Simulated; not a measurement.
# Fe2Ti2S2O2, PBE: a self-consistent calculation at fixed positions

Program: an electronic-structure code (development build), plane waves with its own PAW datasets. The cell is a known structure type with other elements put in, at an estimated volume. It was generated, and needn't be a real material.

## Input

Lengths are in Å, energies in eV and positions fractional. Keys for the starting density, mixing and convergence are left out.

```yaml
crystal:
  lattice:
    - [1.751419, 3.033546, 0.0]
    - [-1.751419, 3.033546, 0.0]
    - [0.0, 0.0, 10.595621]
  atoms:
    - { symbol: Fe, position: [0.0, 0.0, 0.44016] }
    - { symbol: Fe, position: [0.0, 0.0, 0.94016] }
    - { symbol: Ti, position: [0.33333, 0.33334, 0.70707] }
    - { symbol: Ti, position: [0.66667, 0.66666, 0.20707] }
    - { symbol: S, position: [0.66667, 0.66666, 0.52821] }
    - { symbol: S, position: [0.33333, 0.33334, 0.02821] }
    - { symbol: O, position: [0.0, 0.0, 0.2756] }
    - { symbol: O, position: [0.0, 0.0, 0.7756] }
kpoints:
  mp_grid: { grid: [6, 6, 2], shift: [0.0, 0.0, 0.0] }
magnetization:
  spin_polarized: false
scf:
  occupations: { method: gaussian, width: 0.078 }
  lower_state_search: "off"
hamiltonian:
  pseudopotentials: { kind: paw }
  xc: pbe
basis:
  ecutwfc: 420
```

## Result

- Free energy: -16902.5932 eV per cell, -2112.8241 eV per atom (its zero depends on the PAW datasets)
- Energy extrapolated to zero smearing: -16902.5661 eV per cell
- Valence electrons: 80
- k-points at the start of the run: 14
- Spin: not polarised

Electrons near each atom are the smooth valence density's integral over a sphere (radii in Å: Fe 1.40, Ti 1.40, S 1.32, O 0.95). The spheres may overlap, only waves up to 11 Å⁻¹ are summed, and the values aren't ionic charges.

| Atom | Electrons |
|---|---|
| Fe 1 | 16.55 |
| Fe 2 | 16.55 |
| Ti 3 | 10.77 |
| Ti 4 | 10.77 |
| S 5 | 5.64 |
| S 6 | 5.64 |
| O 7 | 5.75 |
| O 8 | 5.75 |

Long-wave Fourier components of the smooth valence density, as its integral over the cell times exp(-iG·r), in electrons:

| h k l | d, Å | Re | Im |
|---|---|---|---|
| 0 0 2 | 5.298 | 2.16 | 9.45 |
| 0 1 0 | 3.034 | 22.0 | 0.00 |
| 1 0 0 | 3.034 | 22.0 | 0.00 |
| 1 1 0 | 3.034 | 22.0 | 0.00 |
| 0 1 1 | 2.916 | 11.1 | -0.94 |
| 0 1 -1 | 2.916 | -11.1 | -0.94 |
| 1 0 1 | 2.916 | 11.1 | -0.94 |
| 1 0 -1 | 2.916 | -11.1 | -0.94 |
| 1 1 1 | 2.916 | -11.1 | 0.94 |
| 1 1 -1 | 2.916 | 11.1 | 0.94 |
| 0 0 4 | 2.649 | 17.3 | 25.4 |
| 0 1 2 | 2.632 | 11.4 | 20.9 |
| 0 1 -2 | 2.632 | 11.4 | -20.9 |
| 1 0 2 | 2.632 | 11.4 | 20.9 |

This state isn't known to be the ground state.
